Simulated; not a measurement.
# S8Ta2Pd4, PBEsol: a self-consistent calculation at fixed positions

Program: an electronic-structure code (development build), plane waves with its own PAW datasets. The cell is a known structure type with other elements put in, at an estimated volume. It was generated, and needn't be a real material.

## Input

Lengths are in Å, energies in eV and positions fractional. Keys for the starting density, mixing and convergence are left out.

```yaml
crystal:
  lattice:
    - [0.0, 5.2354353, 5.2354353]
    - [5.2354353, 0.0, 5.2354353]
    - [5.2354353, 5.2354353, 0.0]
  atoms:
    - { symbol: S, position: [0.383, 0.383, 0.383] }
    - { symbol: S, position: [0.399, 0.867, 0.867] }
    - { symbol: S, position: [0.383, 0.383, 0.851] }
    - { symbol: S, position: [0.867, 0.399, 0.867] }
    - { symbol: S, position: [0.851, 0.383, 0.383] }
    - { symbol: S, position: [0.867, 0.867, 0.867] }
    - { symbol: S, position: [0.383, 0.851, 0.383] }
    - { symbol: S, position: [0.867, 0.867, 0.399] }
    - { symbol: Ta, position: [0.0, 0.0, 0.0] }
    - { symbol: Ta, position: [0.25, 0.25, 0.25] }
    - { symbol: Pd, position: [0.625, 0.625, 0.625] }
    - { symbol: Pd, position: [0.125, 0.625, 0.625] }
    - { symbol: Pd, position: [0.625, 0.625, 0.125] }
    - { symbol: Pd, position: [0.625, 0.125, 0.625] }
kpoints:
  mp_grid: { grid: [3, 3, 3], shift: [0.0, 0.0, 0.0] }
magnetization:
  spin_polarized: false
scf:
  occupations: { method: methfessel_paxton, width: 0.0303 }
  lower_state_search: "off"
hamiltonian:
  pseudopotentials: { kind: paw }
  xc: pbesol
basis:
  ecutwfc: 420
```

## Result

- Free energy: -54323.8378 eV per cell, -3880.2741 eV per atom (its zero depends on the PAW datasets)
- Energy extrapolated to zero smearing: -54323.8358 eV per cell
- Valence electrons: 146
- k-points at the start of the run: 4
- Spin: not polarised

Electrons near each atom are the smooth valence density's integral over a sphere (radii in Å: S 1.32, Ta 1.40, Pd 1.40). The spheres may overlap, only waves up to 11 Å⁻¹ are summed, and the values aren't ionic charges.

| Atom | Electrons |
|---|---|
| S 1 | 5.32 |
| S 2 | 5.32 |
| S 3 | 5.32 |
| S 4 | 5.32 |
| S 5 | 5.32 |
| S 6 | 5.32 |
| S 7 | 5.32 |
| S 8 | 5.32 |
| Ta 9 | 11.14 |
| Ta 10 | 11.14 |
| Pd 11 | 17.22 |
| Pd 12 | 17.22 |
| Pd 13 | 17.22 |
| Pd 14 | 17.22 |

Long-wave Fourier components of the smooth valence density, as its integral over the cell times exp(-iG·r), in electrons:

| h k l | d, Å | Re | Im |
|---|---|---|---|
| 0 0 1 | 6.045 | -14.0 | 14.0 |
| 0 1 0 | 6.045 | -14.0 | 14.0 |
| 1 0 0 | 6.045 | -14.0 | 14.0 |
| 1 1 1 | 6.045 | -14.0 | -14.0 |
| 1 2 1 | 3.702 | 16.1 | 0.00 |
| 2 1 1 | 3.702 | 16.1 | 0.00 |
| 0 1 -1 | 3.702 | 16.1 | 0.00 |
| 1 0 -1 | 3.702 | 16.1 | 0.00 |
| 1 1 2 | 3.702 | 16.1 | 0.00 |
| 1 -1 0 | 3.702 | 16.1 | 0.00 |
| 0 1 2 | 3.157 | 23.5 | 23.5 |
| 0 2 1 | 3.157 | 23.5 | 23.5 |
| 1 0 2 | 3.157 | 23.5 | 23.5 |
| 1 1 -1 | 3.157 | 23.5 | -23.5 |

This state isn't known to be the ground state.
